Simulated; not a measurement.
# Sb4Mn4Eu2, PBE: a self-consistent calculation at fixed positions

Program: an electronic-structure code (development build), plane waves with its own PAW datasets. The cell is strained, with displaced atoms. It was generated, and needn't be a real material.

## Input

Lengths are in Å, energies in eV and positions fractional. Keys for the starting density, mixing and convergence are left out.

```yaml
crystal:
  lattice:
    - [7.001519, 3.942655, 0.076942]
    - [-2.359107, 3.986419, 0.015257]
    - [0.051697, 0.059376, 7.865372]
  atoms:
    - { symbol: Sb, position: [0.140025, 0.462267, 0.262827] }
    - { symbol: Sb, position: [0.65758, 0.983985, 0.25395] }
    - { symbol: Sb, position: [0.372585, 0.983124, 0.720506] }
    - { symbol: Sb, position: [0.833538, 0.535403, 0.751678] }
    - { symbol: Mn, position: [0.167595, 0.521008, 0.623933] }
    - { symbol: Mn, position: [0.665993, 0.055098, 0.634287] }
    - { symbol: Mn, position: [0.334258, 0.959269, 0.381542] }
    - { symbol: Mn, position: [0.85487, 0.508821, 0.350096] }
    - { symbol: Eu, position: [0.983021, 0.959414, 0.999219] }
    - { symbol: Eu, position: [0.495698, 0.511028, 0.998009] }
kpoints:
  mp_grid: { grid: [3, 4, 3], shift: [0.0, 0.0, 0.5] }
magnetization:
  spin_polarized: false
scf:
  occupations: { method: fermi_dirac }
  lower_state_search: "off"
hamiltonian:
  pseudopotentials: { kind: paw }
  xc: pbe
basis:
  ecutwfc: 420
```

## Result

- Free energy: -59047.3787 eV per cell, -5904.7379 eV per atom (its zero depends on the PAW datasets)
- Energy extrapolated to zero smearing: -59046.0833 eV per cell
- Valence electrons: 154
- k-points at the start of the run: 19
- Spin: not polarised

Electrons near each atom are the smooth valence density's integral over a sphere (radii in Å: Sb 1.40, Mn 1.40, Eu 1.40). The spheres may overlap, only waves up to 11 Å⁻¹ are summed, and the values aren't ionic charges.

| Atom | Electrons |
|---|---|
| Sb 1 | 13.20 |
| Sb 2 | 13.10 |
| Sb 3 | 13.20 |
| Sb 4 | 13.12 |
| Mn 5 | 13.96 |
| Mn 6 | 14.15 |
| Mn 7 | 14.02 |
| Mn 8 | 14.15 |
| Eu 9 | 14.67 |
| Eu 10 | 14.65 |

Long-wave Fourier components of the smooth valence density, as its integral over the cell times exp(-iG·r), in electrons:

| h k l | d, Å | Re | Im |
|---|---|---|---|
| 1 0 0 | 8.032 | -0.15 | 3.09 |
| 0 0 1 | 7.864 | -11.4 | -0.44 |
| 1 0 1 | 5.674 | 0.16 | 0.34 |
| 1 0 -1 | 5.566 | 1.97 | 12.3 |
| 0 1 0 | 4.631 | -0.94 | 7.71 |
| 1 -1 0 | 4.050 | -29.8 | 0.34 |
| 2 0 0 | 4.016 | -9.49 | 4.16 |
| 0 1 1 | 4.003 | -2.92 | 4.37 |
| 0 1 -1 | 3.979 | -1.95 | 1.19 |
| 1 1 0 | 3.975 | -24.4 | 4.44 |
| 0 0 2 | 3.932 | -22.7 | -1.54 |
| 1 -1 1 | 3.606 | 53.6 | -2.38 |
| 2 0 1 | 3.605 | 27.7 | 0.54 |
| 1 -1 -1 | 3.595 | 35.0 | 1.76 |

This state isn't known to be the ground state.
